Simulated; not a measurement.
# Si7BTm4, r2SCAN: a self-consistent calculation at fixed positions

Program: an electronic-structure code (development build), plane waves with its own PAW datasets. The cell is a crystal's, with a point defect. It was generated, and needn't be a real material.

## Input

Lengths are in Å, energies in eV and positions fractional. Keys for the starting density, mixing and convergence are left out.

```yaml
crystal:
  lattice:
    - [7.662441, 0.023358, 0.077552]
    - [-3.810992, 6.326663, 0.031331]
    - [0.041973, 0.043813, 4.00979]
  atoms:
    - { symbol: Si, position: [0.196763, 0.34329, 0.504027] }
    - { symbol: Si, position: [0.156335, 0.848789, 0.492088] }
    - { symbol: Si, position: [0.677233, 0.33964, 0.477701] }
    - { symbol: Si, position: [0.688648, 0.826865, 0.534226] }
    - { symbol: Si, position: [0.327171, 0.151555, 0.508636] }
    - { symbol: Si, position: [0.353254, 0.67581, 0.506381] }
    - { symbol: Si, position: [0.835853, 0.158511, 0.467294] }
    - { symbol: B, position: [0.822809, 0.681016, 0.453287] }
    - { symbol: Tm, position: [0.984035, 0.001264, 0.02352] }
    - { symbol: Tm, position: [0.022637, 0.516107, 0.997915] }
    - { symbol: Tm, position: [0.487681, 0.975907, 0.97275] }
    - { symbol: Tm, position: [0.495698, 0.499573, 0.980633] }
kpoints:
  mp_grid: { grid: [3, 3, 5], shift: [0.0, 0.0, 0.5] }
magnetization:
  spin_polarized: false
scf:
  occupations: { method: fermi_dirac, width: 0.0152 }
  lower_state_search: standard
hamiltonian:
  pseudopotentials: { kind: paw }
  xc: r2scan
basis:
  ecutwfc: 500
```

## Result

- Free energy: -56321.0823 eV per cell, -4693.4235 eV per atom (its zero depends on the PAW datasets)
- Energy extrapolated to zero smearing: -56321.0638 eV per cell
- Valence electrons: 123
- k-points at the start of the run: 23
- Spin: not polarised

Electrons near each atom are the smooth valence density's integral over a sphere (radii in Å: Si 1.40, B 1.15, Tm 1.40). The spheres may overlap, only waves up to 11 Å⁻¹ are summed, and the values aren't ionic charges.

| Atom | Electrons |
|---|---|
| Si 1 | 4.07 |
| Si 2 | 4.00 |
| Si 3 | 3.74 |
| Si 4 | 4.27 |
| Si 5 | 4.28 |
| Si 6 | 4.05 |
| Si 7 | 4.00 |
| B 8 | 2.91 |
| Tm 9 | 21.14 |
| Tm 10 | 21.00 |
| Tm 11 | 21.09 |
| Tm 12 | 21.11 |

Long-wave Fourier components of the smooth valence density, as its integral over the cell times exp(-iG·r), in electrons:

| h k l | d, Å | Re | Im |
|---|---|---|---|
| 1 0 0 | 6.574 | -0.66 | -3.18 |
| 1 -1 0 | 6.539 | 1.44 | 5.29 |
| 0 1 0 | 6.337 | 0.76 | 5.09 |
| 0 0 1 | 4.008 | 56.6 | 2.19 |
| 2 -1 0 | 3.831 | -0.05 | 5.76 |
| 1 1 0 | 3.709 | 0.90 | 2.32 |
| 1 -2 0 | 3.690 | 0.27 | 5.36 |
| 1 0 1 | 3.467 | 1.35 | -10.5 |
| 1 -1 1 | 3.427 | -1.71 | 1.08 |
| 0 1 1 | 3.422 | -1.40 | 2.02 |
| 1 -1 -1 | 3.408 | -0.46 | 7.76 |
| 1 0 -1 | 3.379 | -1.24 | 5.15 |
| 0 1 -1 | 3.355 | -0.05 | 5.34 |
| 2 0 0 | 3.287 | 58.7 | 2.96 |

This state isn't known to be the ground state.
